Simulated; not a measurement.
# SiAs, revPBE: a self-consistent calculation at fixed positions

Program: an electronic-structure code (development build), plane waves with its own PAW datasets. The cell is a known structure type with other elements put in, then strained and with its atoms displaced. It was generated, and needn't be a real material.

## Input

Lengths are in Å, energies in eV and positions fractional. Keys for the starting density, mixing and convergence are left out.

```yaml
crystal:
  lattice:
    - [-0.022014, 2.643034, 2.713574]
    - [2.622958, 0.01279, 2.67877]
    - [2.639834, 2.625106, -0.004086]
  atoms:
    - { symbol: Si, position: [0.028192, 0.981367, 0.027016] }
    - { symbol: As, position: [0.258862, 0.231047, 0.22802] }
kpoints:
  mp_grid: { grid: [6, 6, 6], shift: [0.5, 0.0, 0.5] }
magnetization:
  spin_polarized: false
scf:
  occupations: { method: fermi_dirac }
  lower_state_search: "off"
hamiltonian:
  pseudopotentials: { kind: paw }
  xc: revpbe
basis:
  ecutwfc: 420
```

## Result

- Free energy: -5496.8089 eV per cell, -2748.4045 eV per atom (its zero depends on the PAW datasets)
- Energy extrapolated to zero smearing: -5496.7847 eV per cell
- Valence electrons: 19
- k-points at the start of the run: 108
- Spin: not polarised

Electrons near each atom are the smooth valence density's integral over a sphere (radii in Å: Si 1.40, As 1.40). The spheres may overlap, only waves up to 11 Å⁻¹ are summed, and the values aren't ionic charges.

| Atom | Electrons |
|---|---|
| Si 1 | 3.83 |
| As 2 | 14.61 |

Long-wave Fourier components of the smooth valence density, as its integral over the cell times exp(-iG·r), in electrons:

| h k l | d, Å | Re | Im |
|---|---|---|---|
| 1 0 0 | 3.095 | 0.57 | -10.4 |
| 0 0 1 | 3.067 | 2.52 | -10.3 |
| 1 1 1 | 3.061 | -0.97 | 9.69 |
| 0 1 0 | 3.042 | 2.32 | -9.98 |
| 1 1 0 | 2.698 | -8.59 | -0.66 |
| 0 1 1 | 2.642 | -8.22 | -2.40 |
| 1 0 1 | 2.627 | -8.51 | -1.00 |
| 1 0 -1 | 1.902 | 6.66 | -1.31 |
| 2 1 1 | 1.893 | 6.63 | 0.99 |
| 1 2 1 | 1.874 | 6.24 | 2.10 |
| 0 1 -1 | 1.872 | 6.62 | -0.13 |
| 1 -1 0 | 1.865 | 6.47 | -1.14 |
| 1 1 2 | 1.861 | 6.16 | 2.22 |
| 2 1 0 | 1.632 | -0.26 | 5.65 |

This state isn't known to be the ground state.
